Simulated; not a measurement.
# Sc2As2, r2SCAN with spin-orbit coupling: a self-consistent calculation at fixed positions

Program: an electronic-structure code (development build), plane waves with its own PAW datasets. The cell is strained, with displaced atoms. It was generated, and needn't be a real material.

## Input

Lengths are in Å, energies in eV and positions fractional. Keys for the starting density, mixing and convergence are left out.

```yaml
crystal:
  lattice:
    - [-2.711454, 5.397031, 2.712357]
    - [2.704786, 0.002437, 2.700814]
    - [2.71241, 2.701587, -0.005187]
  atoms:
    - { symbol: Sc, position: [0.985692, 0.017072, 0.108798] }
    - { symbol: Sc, position: [0.529896, 0.503297, 0.9764] }
    - { symbol: As, position: [0.232061, 0.751509, 0.552704] }
    - { symbol: As, position: [0.772249, 0.215783, 0.551315] }
kpoints:
  mp_grid: { grid: [3, 6, 6], shift: [0.5, 0.5, 0.0] }
magnetization:
  noncollinear: true
  spin_orbit: true
scf:
  occupations: { method: fermi_dirac, width: 0.0853 }
hamiltonian:
  pseudopotentials: { kind: paw_fr }
  xc: r2scan
basis:
  ecutwfc: 500
```

## Result

- Free energy: -14008.3091 eV per cell, -3502.0773 eV per atom (its zero depends on the PAW datasets)
- Energy extrapolated to zero smearing: -14008.3023 eV per cell
- Valence electrons: 52
- k-points at the start of the run: 54
- Spin: spinor wavefunctions, with every site's spin moment under 0.01 μB

Electrons near each atom are the smooth valence density's integral over a sphere (radii in Å: Sc 1.40, As 1.40). The spheres may overlap, only waves up to 11 Å⁻¹ are summed, and the values aren't ionic charges.

| Atom | Electrons |
|---|---|
| Sc 1 | 9.82 |
| Sc 2 | 9.51 |
| As 3 | 14.29 |
| As 4 | 14.58 |

Long-wave Fourier components of the smooth valence density, as the integral over the cell of the density times exp(-iG·r), in electrons:

| h k l | d, Å | Re | Im |
|---|---|---|---|
| 1 0 0 | 6.253 | 3.58 | 2.51 |
| 0 1 1 | 3.265 | -4.36 | -5.14 |
| 1 0 1 | 3.260 | -3.59 | -2.72 |
| 0 1 0 | 3.259 | 2.43 | -0.38 |
| 0 0 1 | 3.130 | -8.30 | 3.54 |
| 2 0 0 | 3.127 | -7.76 | -0.68 |
| 1 1 1 | 3.122 | -8.82 | 0.28 |
| 1 -1 0 | 3.118 | -7.34 | 2.57 |
| 1 -1 -1 | 2.710 | 27.0 | 6.45 |
| 1 1 0 | 2.706 | 30.1 | 0.41 |
| 2 0 1 | 2.699 | 27.6 | -10.4 |
| 1 0 -1 | 2.490 | -3.37 | 4.77 |
| 2 1 1 | 2.480 | -3.07 | -1.25 |
| 2 -1 0 | 2.479 | -6.09 | 4.12 |

This state isn't known to be the ground state.
